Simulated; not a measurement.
# Ni2O4Ag4, r2SCAN: a self-consistent calculation at fixed positions

Program: an electronic-structure code (development build), plane waves with its own PAW datasets. The cell matches entry 1509682 of the Crystallography Open Database, at 1.035 times its volume per atom.

## Input

Lengths are in Å, energies in eV and positions fractional. Keys for the starting density, mixing and convergence are left out.

```yaml
crystal:
  lattice:
    - [5.10629062, 0.0, 0.0]
    - [4.25524892, -1.47404596, -8.12199376]
    - [4.25524892, 1.47404596, -8.12199376]
  atoms:
    - { symbol: Ni, position: [0.0, 0.0, 0.0] }
    - { symbol: Ni, position: [0.5, 0.5, 0.5] }
    - { symbol: O, position: [0.45275, 0.93665, 0.93665] }
    - { symbol: O, position: [0.95275, 0.43665, 0.43665] }
    - { symbol: O, position: [0.04725, 0.56335, 0.56335] }
    - { symbol: O, position: [0.54725, 0.06335, 0.06335] }
    - { symbol: Ag, position: [0.470535, 0.320565, 0.320565] }
    - { symbol: Ag, position: [0.970535, 0.820565, 0.820565] }
    - { symbol: Ag, position: [0.029465, 0.179435, 0.179435] }
    - { symbol: Ag, position: [0.529465, 0.679435, 0.679435] }
kpoints:
  mp_grid: { grid: [4, 6, 6], shift: [0.0, 0.5, 0.5] }
magnetization:
  spin_polarized: true
scf:
  occupations: { method: fermi_dirac, width: 0.0244 }
hamiltonian:
  pseudopotentials: { kind: paw }
  xc: r2scan
basis:
  ecutwfc: 500
```

## Result

- Free energy: -44376.2556 eV per cell, -4437.6256 eV per atom (its zero depends on the PAW datasets)
- Energy extrapolated to zero smearing: -44376.2509 eV per cell
- Valence electrons: 136
- k-points at the start of the run: 72 (the crystal's symmetry wasn't imposed)
- Spin: collinear
- Total spin moment of the cell: about 0.0 μB

Electrons near each atom are the smooth valence density's integral over a sphere (radii in Å: Ni 1.38, O 0.95, Ag 1.40). The spheres may overlap, only waves up to 11 Å⁻¹ are summed, and the values aren't ionic charges. The spin moments are the program's own, from other spheres that don't overlap.

| Atom | Electrons | Spin moment, μB |
|---|---|---|
| Ni 1 | 18.15 | -1.04 |
| Ni 2 | 18.15 | 1.04 |
| O 3 | 5.64 | -0.09 |
| O 4 | 5.64 | 0.09 |
| O 5 | 5.64 | 0.09 |
| O 6 | 5.64 | -0.09 |
| Ag 7 | 18.00 | 0.00 |
| Ag 8 | 18.00 | 0.00 |
| Ag 9 | 18.00 | 0.00 |
| Ag 10 | 18.00 | 0.00 |

Long-wave Fourier components of the smooth valence density, as the integral over the cell of the density times exp(-iG·r), in electrons:

| h k l | d, Å | Re | Im |
|---|---|---|---|
| 0 1 1 | 8.122 | 5.38 | 0.00 |
| 0 2 2 | 4.061 | 17.9 | 0.00 |
| 0 3 3 | 2.707 | 54.6 | 0.00 |
| 2 2 2 | 2.539 | 23.0 | 0.00 |
| 1 0 1 | 2.539 | 23.9 | 0.00 |
| 1 1 0 | 2.539 | 23.9 | 0.00 |
| 2 1 1 | 2.499 | -10.6 | 0.00 |
| 1 1 2 | 2.499 | -16.3 | 0.00 |
| 1 2 1 | 2.499 | -16.3 | 0.00 |
| 2 3 3 | 2.355 | 36.0 | 0.00 |
| 1 0 -1 | 2.355 | 33.0 | 0.00 |
| 1 -1 0 | 2.355 | 33.0 | 0.00 |
| 2 0 0 | 2.262 | 71.0 | 0.00 |
| 1 2 3 | 2.261 | 67.3 | 0.00 |

This state isn't known to be the ground state.
